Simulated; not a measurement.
# HoClO4Bi2, PBE with spin-orbit coupling: a self-consistent calculation at fixed positions

Program: an electronic-structure code (development build), plane waves with its own PAW datasets. The cell is strained, with displaced atoms. It was generated, and needn't be a real material.

## Input

Lengths are in Å, energies in eV and positions fractional. Keys for the starting density, mixing and convergence are left out.

```yaml
crystal:
  lattice:
    - [3.775155, 0.018297, 0.027752]
    - [0.018297, 3.843439, -0.021646]
    - [0.064058, -0.049963, 8.732003]
  atoms:
    - { symbol: Ho, position: [0.999522, 0.989622, 0.989089], spin: 4, spin_axis: [0.99996, 0.00485, 0.00735] }
    - { symbol: Cl, position: [0.975911, 0.006321, 0.498616] }
    - { symbol: O, position: [0.536611, 0.984061, 0.860118] }
    - { symbol: O, position: [0.992719, 0.504956, 0.858149] }
    - { symbol: O, position: [0.486841, 0.038418, 0.168809] }
    - { symbol: O, position: [0.988612, 0.481929, 0.155026] }
    - { symbol: Bi, position: [0.512331, 0.507083, 0.720987] }
    - { symbol: Bi, position: [0.510309, 0.513647, 0.267085] }
kpoints:
  mp_grid: { grid: [5, 5, 2], shift: [0.0, 0.5, 0.0] }
magnetization:
  noncollinear: true
  spin_orbit: true
scf:
  occupations: { method: fermi_dirac }
hamiltonian:
  pseudopotentials: { kind: paw_fr }
  xc: pbe
basis:
  ecutwfc: 420
```

## Result

The moments were held by a constraint that the input above leaves out: spin_locking {"lock_directions": true}.

- Free energy: -39562.0282 eV per cell, -4945.2535 eV per atom (its zero depends on the PAW datasets)
- Energy extrapolated to zero smearing: -39562.0233 eV per cell
- Valence electrons: 82
- k-points at the start of the run: 50
- Spin: spinor wavefunctions
- Total spin moment of the cell: about (3.8, 0.0, 0.0) μB

Electrons near each atom are the smooth valence density's integral over a sphere (radii in Å: Ho 1.40, Cl 1.28, O 0.95, Bi 1.40). The spheres may overlap, only waves up to 11 Å⁻¹ are summed, and the values aren't ionic charges. The spin moments are the program's own, under a smooth weight round each atom that overlaps its neighbours', so an atom can show some of a neighbour's spin and they needn't add up to the total.

| Atom | Electrons | Spin moment (x, y, z), μB |
|---|---|---|
| Ho 1 | 19.11 | 3.57, 0.02, 0.03 |
| Cl 2 | 6.19 | 0.00, 0.00, 0.00 |
| O 3 | 5.76 | 0.11, 0.00, 0.00 |
| O 4 | 5.75 | 0.09, 0.00, 0.00 |
| O 5 | 5.77 | 0.04, 0.00, 0.00 |
| O 6 | 5.77 | 0.05, 0.00, 0.00 |
| Bi 7 | 12.76 | 0.00, 0.00, 0.00 |
| Bi 8 | 13.09 | 0.00, 0.00, 0.00 |

Long-wave Fourier components of the smooth valence density, as the integral over the cell of the density times exp(-iG·r), in electrons:

| h k l | d, Å | Re | Im |
|---|---|---|---|
| 0 0 1 | 8.731 | 22.6 | 0.17 |
| 0 0 2 | 4.365 | -5.62 | 1.79 |
| 0 1 0 | 3.843 | 0.71 | 0.97 |
| 1 0 0 | 3.775 | 0.99 | 3.41 |
| 0 1 -1 | 3.532 | 14.6 | -0.41 |
| 0 1 1 | 3.503 | 11.2 | 1.36 |
| 1 0 1 | 3.484 | 12.5 | 1.56 |
| 1 0 -1 | 3.446 | 14.9 | -1.38 |
| 0 0 3 | 2.910 | -0.60 | 6.72 |
| 0 1 -2 | 2.901 | 32.5 | -2.92 |
| 1 0 2 | 2.876 | 30.0 | 1.97 |
| 0 1 2 | 2.868 | 27.9 | 3.65 |
| 1 0 -2 | 2.835 | 31.8 | -3.15 |
| 1 1 0 | 2.706 | 12.6 | -0.33 |

An open f shell has many self-consistent states, and a run often ends in a higher one.
